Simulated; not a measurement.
# SrO3, a composed functional: a self-consistent calculation at fixed positions

Program: an electronic-structure code (development build), plane waves with its own PAW datasets. The system is an isolated atom, molecule or cluster in a periodic box.

## Input

Lengths are in Å, energies in eV and positions fractional. Keys for the starting density, mixing and convergence are left out.

```yaml
crystal:
  lattice:
    - [14.728654, 0.0, 0.0]
    - [0.0, 12.185042, 0.0]
    - [0.0, 0.0, 14.370102]
  atoms:
    - { symbol: Sr, position: [0.518542738, 0.550922483, 0.45122989] }
    - { symbol: O, position: [0.527097105, 0.516649427, 0.61920742] }
    - { symbol: O, position: [0.371522629, 0.476240373, 0.39877572] }
    - { symbol: O, position: [0.628477371, 0.449077517, 0.38079258] }
kpoints:
  mp_grid: { grid: [1, 1, 1], shift: [0.0, 0.0, 0.0] }
magnetization:
  spin_polarized: false
scf:
  occupations: { method: fermi_dirac }
  lower_state_search: "off"
hamiltonian:
  pseudopotentials: { kind: paw }
  xc: { exchange: r2scan, correlation: pbesol }
basis:
  ecutwfc: 500
```

## Result

- Free energy: -5257.9748 eV per cell, -1314.4937 eV per atom (its zero depends on the PAW datasets)
- Energy extrapolated to zero smearing: -5257.5832 eV per cell
- Valence electrons: 28
- k-points at the start of the run: 1
- Spin: not polarised

Electrons near each atom are the smooth valence density's integral over a sphere (radii in Å: Sr 1.40, O 0.95). The spheres may overlap, only waves up to 11 Å⁻¹ are summed, and the values aren't ionic charges.

| Atom | Electrons |
|---|---|
| Sr 1 | 8.07 |
| O 2 | 5.27 |
| O 3 | 5.26 |
| O 4 | 5.31 |

Long-wave Fourier components of the smooth valence density, as its integral over the cell times exp(-iG·r), in electrons:

| h k l | d, Å | Re | Im |
|---|---|---|---|
| 1 0 0 | 14.729 | -23.4 | 2.08 |
| 0 0 1 | 14.370 | -22.4 | -6.32 |
| 0 1 0 | 12.185 | -26.4 | 0.36 |
| 1 0 1 | 10.286 | 18.9 | 2.40 |
| 1 0 -1 | 10.286 | 18.9 | -5.15 |
| 1 1 0 | 9.389 | 22.4 | -2.97 |
| 1 -1 0 | 9.389 | 21.7 | -0.61 |
| 0 1 1 | 9.294 | 19.5 | 5.05 |
| 0 1 -1 | 9.294 | 22.6 | -6.52 |
| 1 1 1 | 7.860 | -16.8 | -1.45 |
| 1 1 -1 | 7.860 | -19.0 | 6.44 |
| 1 -1 1 | 7.860 | -18.4 | -3.02 |
| 1 -1 -1 | 7.860 | -16.8 | 2.68 |
| 2 0 0 | 7.364 | 12.7 | -3.84 |

This state isn't known to be the ground state.
